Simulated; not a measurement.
# Cu2La2Se2O2, r2SCAN +U: a self-consistent calculation at fixed positions

Program: an electronic-structure code (development build), plane waves with its own PAW datasets. The cell matches entry 1532344 of the Crystallography Open Database, at 1.011 times its volume per atom.

## Input

Lengths are in Å, energies in eV and positions fractional. Keys for the starting density, mixing and convergence are left out.

```yaml
crystal:
  lattice:
    - [4.081742, 0.0, 0.0]
    - [0.0, 4.081742, 0.0]
    - [0.0, 0.0, 8.829129]
  atoms:
    - { symbol: Cu, position: [0.25, 0.75, 0.5] }
    - { symbol: Cu, position: [0.75, 0.25, 0.5] }
    - { symbol: La, position: [0.25, 0.25, 0.1398] }
    - { symbol: La, position: [0.75, 0.75, 0.8602] }
    - { symbol: Se, position: [0.25, 0.25, 0.6698] }
    - { symbol: Se, position: [0.75, 0.75, 0.3302] }
    - { symbol: O, position: [0.25, 0.75, 0.0] }
    - { symbol: O, position: [0.75, 0.25, 0.0] }
kpoints:
  mp_grid: { grid: [5, 5, 2], shift: [0.5, 0.5, 0.0] }
magnetization:
  spin_polarized: false
scf:
  occupations: { method: gaussian, width: 0.0357 }
  lower_state_search: "off"
hamiltonian:
  pseudopotentials: { kind: paw }
  xc: r2scan
  hubbard:
    projectors: all-electron-ortho-atomic
    sites: [{ species: La, l: f, u_eff: 6.66 }]
basis:
  ecutwfc: 500
```

## Result

- Free energy: -37896.5513 eV per cell, -4737.0689 eV per atom (its zero depends on the PAW datasets)
- Energy extrapolated to zero smearing: -37896.5513 eV per cell
- Valence electrons: 104
- k-points at the start of the run: 12
- Spin: not polarised

Electrons near each atom are the smooth valence density's integral over a sphere (radii in Å: Cu 1.40, La 1.40, Se 1.40, O 0.95). The spheres may overlap, only waves up to 11 Å⁻¹ are summed, and the values aren't ionic charges.

| Atom | Electrons |
|---|---|
| Cu 1 | 18.47 |
| Cu 2 | 18.47 |
| La 3 | 8.21 |
| La 4 | 8.21 |
| Se 5 | 15.22 |
| Se 6 | 15.22 |
| O 7 | 5.77 |
| O 8 | 5.77 |

Eigenvalues of the Hubbard occupation matrices (for one spin):

- La 3 4f: 0.01 0.01 0.01 0.01 0.01 0.01 0.02
- La 4 4f: 0.01 0.01 0.01 0.01 0.01 0.01 0.02

Long-wave Fourier components of the smooth valence density, as its integral over the cell times exp(-iG·r), in electrons:

| h k l | d, Å | Re | Im |
|---|---|---|---|
| 0 0 1 | 8.829 | -27.4 | 0.00 |
| 0 0 2 | 4.415 | 27.6 | 0.00 |
| 0 1 1 | 3.705 | 13.3 | 0.00 |
| 0 1 -1 | 3.705 | -13.3 | 0.00 |
| 1 0 1 | 3.705 | 13.3 | 0.00 |
| 1 0 -1 | 3.705 | -13.3 | 0.00 |
| 0 1 2 | 2.997 | -26.3 | 0.00 |
| 0 1 -2 | 2.997 | 26.3 | 0.00 |
| 1 0 2 | 2.997 | -26.3 | 0.00 |
| 1 0 -2 | 2.997 | 26.3 | 0.00 |
| 0 0 3 | 2.943 | -5.13 | 0.00 |
| 1 1 0 | 2.886 | 8.96 | 0.00 |
| 1 -1 0 | 2.886 | -8.96 | 0.00 |
| 1 1 1 | 2.743 | -13.8 | 0.00 |

This state isn't known to be the ground state.
